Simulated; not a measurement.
# Pd2H8Pt4, a composed functional: a self-consistent calculation at fixed positions

Program: an electronic-structure code (development build), plane waves with its own PAW datasets. The cell is a known structure type with other elements put in, at an estimated volume. It was generated, and needn't be a real material.

## Input

Lengths are in Å, energies in eV and positions fractional. Keys for the starting density, mixing and convergence are left out.

```yaml
crystal:
  lattice:
    - [4.73139544, 0.0, 0.0]
    - [0.0, 4.73139544, 0.0]
    - [0.0, 0.0, 6.89775372]
  atoms:
    - { symbol: Pd, position: [0.0, 0.0, 0.0] }
    - { symbol: Pd, position: [0.5, 0.5, 0.5] }
    - { symbol: H, position: [0.2023, 0.2023, 0.0] }
    - { symbol: H, position: [0.2977, 0.7023, 0.5] }
    - { symbol: H, position: [0.7977, 0.7977, 0.0] }
    - { symbol: H, position: [0.7023, 0.2977, 0.5] }
    - { symbol: H, position: [0.0, 0.0, 0.1971] }
    - { symbol: H, position: [0.5, 0.5, 0.6971] }
    - { symbol: H, position: [0.5, 0.5, 0.3029] }
    - { symbol: H, position: [0.0, 0.0, 0.8029] }
    - { symbol: Pt, position: [0.0, 0.5, 0.25] }
    - { symbol: Pt, position: [0.0, 0.5, 0.75] }
    - { symbol: Pt, position: [0.5, 0.0, 0.25] }
    - { symbol: Pt, position: [0.5, 0.0, 0.75] }
kpoints:
  mp_grid: { grid: [4, 4, 3], shift: [0.5, 0.5, 0.5] }
magnetization:
  spin_polarized: false
scf:
  occupations: { method: fermi_dirac, width: 0.0208 }
  lower_state_search: "off"
hamiltonian:
  pseudopotentials: { kind: paw }
  xc: { exchange: { rpbe: 0.27, slater: 0.73 }, correlation: pbe }
basis:
  ecutwfc: 420
```

## Result

- Free energy: -62822.4262 eV per cell, -4487.3162 eV per atom (its zero depends on the PAW datasets)
- Energy extrapolated to zero smearing: -62822.4178 eV per cell
- Valence electrons: 116
- k-points at the start of the run: 6
- Spin: not polarised

Electrons near each atom are the smooth valence density's integral over a sphere (radii in Å: Pd 1.40, H 0.66, Pt 1.40). The spheres may overlap, only waves up to 11 Å⁻¹ are summed, and the values aren't ionic charges.

| Atom | Electrons |
|---|---|
| Pd 1 | 18.60 |
| Pd 2 | 18.60 |
| H 3 | 0.82 |
| H 4 | 0.82 |
| H 5 | 0.82 |
| H 6 | 0.82 |
| H 7 | 0.81 |
| H 8 | 0.81 |
| H 9 | 0.81 |
| H 10 | 0.81 |
| Pt 11 | 16.56 |
| Pt 12 | 16.56 |
| Pt 13 | 16.56 |
| Pt 14 | 16.56 |

Long-wave Fourier components of the smooth valence density, as its integral over the cell times exp(-iG·r), in electrons:

| h k l | d, Å | Re | Im |
|---|---|---|---|
| 0 1 1 | 3.902 | 29.1 | 0.00 |
| 0 1 -1 | 3.902 | 29.1 | 0.00 |
| 1 0 1 | 3.902 | 29.1 | 0.00 |
| 1 0 -1 | 3.902 | 29.1 | 0.00 |
| 0 0 2 | 3.449 | -22.2 | 0.00 |
| 1 1 0 | 3.346 | -19.4 | 0.00 |
| 1 -1 0 | 3.346 | -19.4 | 0.00 |
| 1 1 1 | 3.010 | -2.16 | 0.00 |
| 1 1 -1 | 3.010 | -2.16 | 0.00 |
| 1 -1 1 | 3.010 | 2.16 | 0.00 |
| 1 -1 -1 | 3.010 | 2.16 | 0.00 |
| 1 1 2 | 2.401 | 51.1 | 0.00 |
| 1 1 -2 | 2.401 | 51.1 | 0.00 |
| 1 -1 2 | 2.401 | 51.1 | 0.00 |

This state isn't known to be the ground state.
